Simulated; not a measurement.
# CrO2H, PBE: a self-consistent calculation at fixed positions

Program: an electronic-structure code (development build), plane waves with its own PAW datasets. The cell is strained, with displaced atoms. It was generated, and needn't be a real material.

## Input

Lengths are in Å, energies in eV and positions fractional. Keys for the starting density, mixing and convergence are left out.

```yaml
crystal:
  lattice:
    - [2.915365, -0.03586, 0.033448]
    - [-1.488738, 2.599191, 0.023269]
    - [-1.417995, 0.947433, 4.320363]
  atoms:
    - { symbol: Cr, position: [0.001883, 0.003895, 0.001724] }
    - { symbol: O, position: [0.601306, 0.392301, 0.820515] }
    - { symbol: O, position: [0.42398, 0.574847, 0.272543] }
    - { symbol: H, position: [0.490922, 0.509717, 0.469565] }
kpoints:
  mp_grid: { grid: [7, 7, 4], shift: [0.5, 0.5, 0.5] }
magnetization:
  spin_polarized: false
scf:
  occupations: { method: fermi_dirac }
  lower_state_search: "off"
hamiltonian:
  pseudopotentials: { kind: paw }
  xc: pbe
basis:
  ecutwfc: 420
```

## Result

- Free energy: -4527.8121 eV per cell, -1131.9530 eV per atom (its zero depends on the PAW datasets)
- Energy extrapolated to zero smearing: -4527.7460 eV per cell
- Valence electrons: 27
- k-points at the start of the run: 98
- Spin: not polarised

Electrons near each atom are the smooth valence density's integral over a sphere (radii in Å: Cr 1.40, O 0.95, H 0.66). The spheres may overlap, only waves up to 11 Å⁻¹ are summed, and the values aren't ionic charges.

| Atom | Electrons |
|---|---|
| Cr 1 | 14.51 |
| O 2 | 5.83 |
| O 3 | 6.02 |
| H 4 | 1.45 |

Long-wave Fourier components of the smooth valence density, as the integral over the cell of the density times exp(-iG·r), in electrons:

| h k l | d, Å | Re | Im |
|---|---|---|---|
| 0 0 1 | 4.321 | 12.0 | -0.74 |
| 0 1 0 | 2.515 | 1.21 | -0.86 |
| 1 -1 -1 | 2.514 | 1.29 | -0.49 |
| 1 0 0 | 2.482 | 1.13 | 0.41 |
| 0 1 1 | 2.424 | 11.5 | -0.78 |
| 1 -1 0 | 2.389 | 11.4 | -0.40 |
| 1 0 -1 | 2.313 | 10.9 | 0.52 |
| 0 0 2 | 2.161 | 2.09 | 3.58 |
| 1 0 1 | 2.020 | 3.33 | 1.46 |
| 1 -1 -2 | 2.006 | 3.20 | -1.55 |
| 0 1 -1 | 1.988 | 3.24 | -1.79 |
| 0 1 2 | 1.859 | 10.4 | -2.87 |
| 1 -1 1 | 1.828 | 10.2 | -2.48 |
| 1 0 -2 | 1.772 | 9.73 | 2.58 |

This state isn't known to be the ground state. Spin polarisation was switched off, and a magnetic state may lie much lower.
